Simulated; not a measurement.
# Cr2Ce2S4O2, a composed functional: a self-consistent calculation at fixed positions

Program: an electronic-structure code (development build), plane waves with its own PAW datasets. The cell is a slab in vacuum. It was generated, and needn't be a real material.

## Input

Lengths are in Å, energies in eV and positions fractional. Keys for the starting density, mixing and convergence are left out.

```yaml
crystal:
  lattice:
    - [3.719504, 0.0, 0.0]
    - [0.08482, 7.849232, 0.0]
    - [0.0, 0.0, 16.451002]
  atoms:
    - { symbol: Cr, position: [0.429036, 0.507025, 0.066414] }
    - { symbol: Cr, position: [0.907695, 0.978363, 0.055842] }
    - { symbol: Ce, position: [0.378671, 0.811366, 0.216387] }
    - { symbol: Ce, position: [0.920352, 0.248191, 0.252577] }
    - { symbol: S, position: [0.451444, 0.815032, 0.023569] }
    - { symbol: S, position: [0.459257, 0.224851, 0.079221] }
    - { symbol: O, position: [0.89055, 0.987472, 0.197029] }
    - { symbol: O, position: [0.397395, 0.137108, 0.296266] }
    - { symbol: S, position: [0.913458, 0.577765, 0.15674] }
    - { symbol: S, position: [0.480103, 0.492408, 0.338406] }
kpoints:
  mp_grid: { grid: [5, 3, 1], shift: [0.5, 0.5, 0.0] }
magnetization:
  spin_polarized: false
scf:
  occupations: { method: cold, width: 0.0177 }
  lower_state_search: "off"
hamiltonian:
  pseudopotentials: { kind: paw }
  xc:
    exchange: { pbe: { weight: 1.0, kappa: 0.992, mu: 0.1933 } }
    correlation: pbe
basis:
  ecutwfc: 420
```

## Result

- Free energy: -24573.1449 eV per cell, -2457.3145 eV per atom (its zero depends on the PAW datasets)
- Energy extrapolated to zero smearing: -24573.1449 eV per cell
- Valence electrons: 88
- k-points at the start of the run: 8
- Spin: not polarised

Electrons near each atom are the smooth valence density's integral over a sphere (radii in Å: Cr 1.40, Ce 1.40, S 1.32, O 0.95). The spheres may overlap, only waves up to 11 Å⁻¹ are summed, and the values aren't ionic charges.

| Atom | Electrons |
|---|---|
| Cr 1 | 13.21 |
| Cr 2 | 13.16 |
| Ce 3 | 9.31 |
| Ce 4 | 9.47 |
| S 5 | 5.39 |
| S 6 | 5.31 |
| O 7 | 5.67 |
| O 8 | 5.64 |
| S 9 | 5.41 |
| S 10 | 5.10 |

Long-wave Fourier components of the smooth valence density, as its integral over the cell times exp(-iG·r), in electrons:

| h k l | d, Å | Re | Im |
|---|---|---|---|
| 0 0 1 | 16.451 | 38.9 | -57.9 |
| 0 0 2 | 8.226 | -6.66 | -28.6 |
| 0 1 0 | 7.849 | 6.08 | -0.52 |
| 0 1 1 | 7.084 | 1.02 | 3.18 |
| 0 1 -1 | 7.084 | 8.71 | 11.5 |
| 0 1 2 | 5.679 | 3.98 | 3.87 |
| 0 1 -2 | 5.679 | -10.7 | 10.4 |
| 0 0 3 | 5.484 | 9.23 | -8.12 |
| 0 1 3 | 4.495 | 3.58 | 2.06 |
| 0 1 -3 | 4.495 | -4.55 | -14.3 |
| 0 0 4 | 4.113 | 11.9 | -22.9 |
| 0 2 0 | 3.925 | 13.8 | 0.79 |
| 0 2 1 | 3.817 | 12.0 | 0.41 |
| 0 2 -1 | 3.817 | 15.5 | 8.28 |

This state isn't known to be the ground state.
